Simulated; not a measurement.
# Mn3Co3As3, PBEsol with spin-orbit coupling: a self-consistent calculation at fixed positions

Program: an electronic-structure code (development build), plane waves with its own PAW datasets. The cell is a known structure type with other elements put in, then strained and with its atoms displaced. It was generated, and needn't be a real material.

## Input

Lengths are in Å, energies in eV and positions fractional. Keys for the starting density, mixing and convergence are left out.

```yaml
crystal:
  lattice:
    - [6.378868, 0.016908, 0.208729]
    - [-3.174792, 5.67305, -0.020159]
    - [0.115777, 0.053933, 3.581625]
  atoms:
    - { symbol: Mn, position: [0.563487, 0.991177, 0.498005] }
    - { symbol: Mn, position: [0.437147, 0.412695, 0.53198] }
    - { symbol: Mn, position: [0.024222, 0.592669, 0.508749] }
    - { symbol: Co, position: [0.258621, 0.984287, 0.036376] }
    - { symbol: Co, position: [0.770688, 0.772397, 0.988607] }
    - { symbol: Co, position: [0.005247, 0.280273, 0.008373] }
    - { symbol: As, position: [0.982518, 0.986473, 0.404093] }
    - { symbol: As, position: [0.330719, 0.651872, 0.99687] }
    - { symbol: As, position: [0.654818, 0.372926, 0.012818] }
kpoints:
  mp_grid: { grid: [3, 3, 5], shift: [0.0, 0.0, 0.0] }
magnetization:
  noncollinear: true
  spin_orbit: true
scf:
  occupations: { method: fermi_dirac, width: 0.0106 }
hamiltonian:
  pseudopotentials: { kind: paw_fr }
  xc: pbesol
basis:
  ecutwfc: 420
```

## Result

- Free energy: -41322.0847 eV per cell, -4591.3427 eV per atom (its zero depends on the PAW datasets)
- Energy extrapolated to zero smearing: -41322.0798 eV per cell
- Valence electrons: 141
- k-points at the start of the run: 23
- Spin: spinor wavefunctions, with every site's spin moment under 0.01 μB

Electrons near each atom are the smooth valence density's integral over a sphere (radii in Å: Mn 1.40, Co 1.39, As 1.40). The spheres may overlap, only waves up to 11 Å⁻¹ are summed, and the values aren't ionic charges.

| Atom | Electrons |
|---|---|
| Mn 1 | 14.23 |
| Mn 2 | 14.51 |
| Mn 3 | 14.38 |
| Co 4 | 16.91 |
| Co 5 | 17.08 |
| Co 6 | 16.73 |
| As 7 | 14.68 |
| As 8 | 14.43 |
| As 9 | 14.39 |

Long-wave Fourier components of the smooth valence density, as its integral over the cell times exp(-iG·r), in electrons:

| h k l | d, Å | Re | Im |
|---|---|---|---|
| 0 1 0 | 5.680 | 1.76 | 5.21 |
| 1 0 0 | 5.564 | 4.50 | -1.79 |
| 1 -1 0 | 5.546 | 4.61 | -2.32 |
| 0 0 1 | 3.575 | 19.5 | -7.10 |
| 1 1 0 | 3.260 | 4.28 | -1.21 |
| 1 -2 0 | 3.249 | 4.06 | -5.26 |
| 2 -1 0 | 3.184 | 3.70 | 19.8 |
| 1 0 1 | 3.110 | 2.21 | -7.25 |
| 0 1 1 | 3.067 | -3.23 | -9.70 |
| 1 -1 1 | 3.064 | 0.44 | -1.74 |
| 0 1 -1 | 2.986 | -1.67 | 10.9 |
| 1 -1 -1 | 2.949 | 5.23 | 3.30 |
| 1 0 -1 | 2.915 | 4.96 | 6.70 |
| 0 2 0 | 2.840 | 13.4 | 13.5 |

A later search on this cell and these settings reached a lower state, so the state above isn't the ground state.
